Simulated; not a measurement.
# Cu2Ga2S4, a composed functional: a self-consistent calculation at fixed positions

Program: an electronic-structure code (development build), plane waves with its own PAW datasets. The cell is a slab in vacuum. It was generated, and needn't be a real material.

## Input

Lengths are in Å, energies in eV and positions fractional. Keys for the starting density, mixing and convergence are left out.

```yaml
crystal:
  lattice:
    - [5.269761, 0.0, 0.0]
    - [0.005269, -5.2972, 0.0]
    - [0.0, 0.0, 15.049188]
  atoms:
    - { symbol: Cu, position: [0.309054, 0.321636, 0.215991] }
    - { symbol: Cu, position: [0.317217, 0.80948, 0.041824] }
    - { symbol: Ga, position: [0.81465, 0.817692, 0.217672] }
    - { symbol: Ga, position: [0.818209, 0.310702, 0.03956] }
    - { symbol: S, position: [0.565588, 0.560187, 0.130951] }
    - { symbol: S, position: [0.56375, 0.070034, 0.302798] }
    - { symbol: S, position: [0.052964, 0.068259, 0.131599] }
    - { symbol: S, position: [0.059502, 0.576318, 0.302077] }
kpoints:
  mp_grid: { grid: [4, 4, 1], shift: [0.0, 0.5, 0.0] }
magnetization:
  spin_polarized: false
scf:
  occupations: { method: fermi_dirac }
  lower_state_search: "off"
hamiltonian:
  pseudopotentials: { kind: paw }
  xc: { exchange: { slater: 0.43, pbe: 0.57 }, correlation: lyp }
basis:
  ecutwfc: 420
```

## Result

- Free energy: -24162.5527 eV per cell, -3020.3191 eV per atom (its zero depends on the PAW datasets)
- Energy extrapolated to zero smearing: -24162.4550 eV per cell
- Valence electrons: 88
- k-points at the start of the run: 8
- Spin: not polarised

Electrons near each atom are the smooth valence density's integral over a sphere (radii in Å: Cu 1.40, Ga 1.40, S 1.32). The spheres may overlap, only waves up to 11 Å⁻¹ are summed, and the values aren't ionic charges.

| Atom | Electrons |
|---|---|
| Cu 1 | 18.81 |
| Cu 2 | 18.30 |
| Ga 3 | 12.50 |
| Ga 4 | 11.99 |
| S 5 | 5.44 |
| S 6 | 5.13 |
| S 7 | 5.47 |
| S 8 | 5.17 |

Long-wave Fourier components of the smooth valence density, as its integral over the cell times exp(-iG·r), in electrons:

| h k l | d, Å | Re | Im |
|---|---|---|---|
| 0 0 1 | 15.049 | 40.9 | -58.4 |
| 0 0 2 | 7.525 | -10.5 | -31.0 |
| 0 1 0 | 5.297 | -0.79 | 0.24 |
| 1 0 0 | 5.270 | -3.98 | -10.7 |
| 0 0 3 | 5.016 | 4.05 | 2.46 |
| 0 1 1 | 4.997 | -2.27 | 6.02 |
| 0 1 -1 | 4.997 | 4.68 | 1.76 |
| 1 0 1 | 4.974 | -9.42 | -4.01 |
| 1 0 -1 | 4.974 | 4.21 | -8.60 |
| 0 1 2 | 4.332 | 4.64 | 9.38 |
| 0 1 -2 | 4.332 | 3.69 | 8.93 |
| 1 0 2 | 4.316 | -5.79 | 2.55 |
| 1 0 -2 | 4.316 | 4.91 | -1.54 |
| 0 0 4 | 3.762 | 25.4 | -8.65 |

This state isn't known to be the ground state.
